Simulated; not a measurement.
# Cu4S6Sn2, a composed functional +U: a self-consistent calculation at fixed positions

Program: an electronic-structure code (development build), plane waves with its own PAW datasets. The cell is strained, with displaced atoms. It was generated, and needn't be a real material.

## Input

Lengths are in Å, energies in eV and positions fractional. Keys for the starting density, mixing and convergence are left out.

```yaml
crystal:
  lattice:
    - [6.718668, 0.004568, -0.001884]
    - [3.355373, -5.833602, 0.003806]
    - [2.236381, 0.006695, -6.361072]
  atoms:
    - { symbol: Cu, position: [0.242919, 0.488802, 0.495456] }
    - { symbol: Cu, position: [0.739, 0.512208, 0.98389] }
    - { symbol: Cu, position: [0.374792, 0.178921, 0.016684] }
    - { symbol: Cu, position: [0.560071, 0.823511, 0.517222] }
    - { symbol: S, position: [0.783453, 0.151506, 0.86729] }
    - { symbol: S, position: [0.94356, 0.841033, 0.395245] }
    - { symbol: S, position: [0.610561, 0.506258, 0.372574] }
    - { symbol: S, position: [0.146592, 0.461782, 0.864004] }
    - { symbol: S, position: [0.467947, 0.801501, 0.871665] }
    - { symbol: S, position: [0.296528, 0.164759, 0.380267] }
    - { symbol: Sn, position: [0.086821, 0.82143, 0.998695] }
    - { symbol: Sn, position: [0.898556, 0.179639, 0.501838] }
kpoints:
  mp_grid: { grid: [3, 3, 3], shift: [0.5, 0.5, 0.5] }
magnetization:
  spin_polarized: false
scf:
  occupations: { method: gaussian, width: 0.0166 }
  lower_state_search: "off"
hamiltonian:
  pseudopotentials: { kind: paw }
  xc: { exchange: r2scan, correlation: pbe }
  hubbard:
    projectors: all-electron-ortho-atomic
    sites: [{ species: Cu, l: d, u_eff: 1.26 }]
basis:
  ecutwfc: 500
```

## Result

- Free energy: -44038.3585 eV per cell, -3669.8632 eV per atom (its zero depends on the PAW datasets)
- Energy extrapolated to zero smearing: -44038.3585 eV per cell
- Valence electrons: 140
- k-points at the start of the run: 14
- Spin: not polarised

Electrons near each atom are the smooth valence density's integral over a sphere (radii in Å: Cu 1.40, S 1.32, Sn 1.40). The spheres may overlap, only waves up to 11 Å⁻¹ are summed, and the values aren't ionic charges.

| Atom | Electrons |
|---|---|
| Cu 1 | 18.65 |
| Cu 2 | 18.61 |
| Cu 3 | 18.66 |
| Cu 4 | 18.64 |
| S 5 | 5.50 |
| S 6 | 5.47 |
| S 7 | 5.46 |
| S 8 | 5.49 |
| S 9 | 5.57 |
| S 10 | 5.46 |
| Sn 11 | 12.25 |
| Sn 12 | 12.41 |

Eigenvalues of the Hubbard occupation matrices (for one spin):

- Cu 1 3d: 0.97 0.98 0.98 0.99 0.99
- Cu 2 3d: 0.97 0.98 0.99 0.99 0.99
- Cu 3 3d: 0.97 0.98 0.98 0.99 0.99
- Cu 4 3d: 0.98 0.98 0.98 0.98 0.99

Long-wave Fourier components of the smooth valence density, as its integral over the cell times exp(-iG·r), in electrons:

| h k l | d, Å | Re | Im |
|---|---|---|---|
| 0 0 1 | 6.360 | -1.08 | 2.61 |
| 0 1 0 | 5.836 | -9.81 | -0.46 |
| 1 0 0 | 5.571 | -11.4 | -5.13 |
| 1 1 0 | 5.568 | -11.9 | -4.78 |
| 1 0 1 | 4.974 | -2.13 | 3.32 |
| 1 1 1 | 4.966 | 1.66 | -5.87 |
| 0 1 -1 | 4.304 | 2.51 | -7.80 |
| 0 1 1 | 4.297 | -3.80 | -10.2 |
| 1 1 -1 | 3.691 | -5.08 | -7.17 |
| 1 0 -1 | 3.690 | 5.42 | 4.13 |
| 1 -1 0 | 3.317 | 6.01 | 2.63 |
| 1 2 0 | 3.315 | 6.62 | 2.88 |
| 2 1 1 | 3.308 | -0.92 | -0.46 |
| 1 0 2 | 3.193 | -12.8 | -0.47 |

This state isn't known to be the ground state.
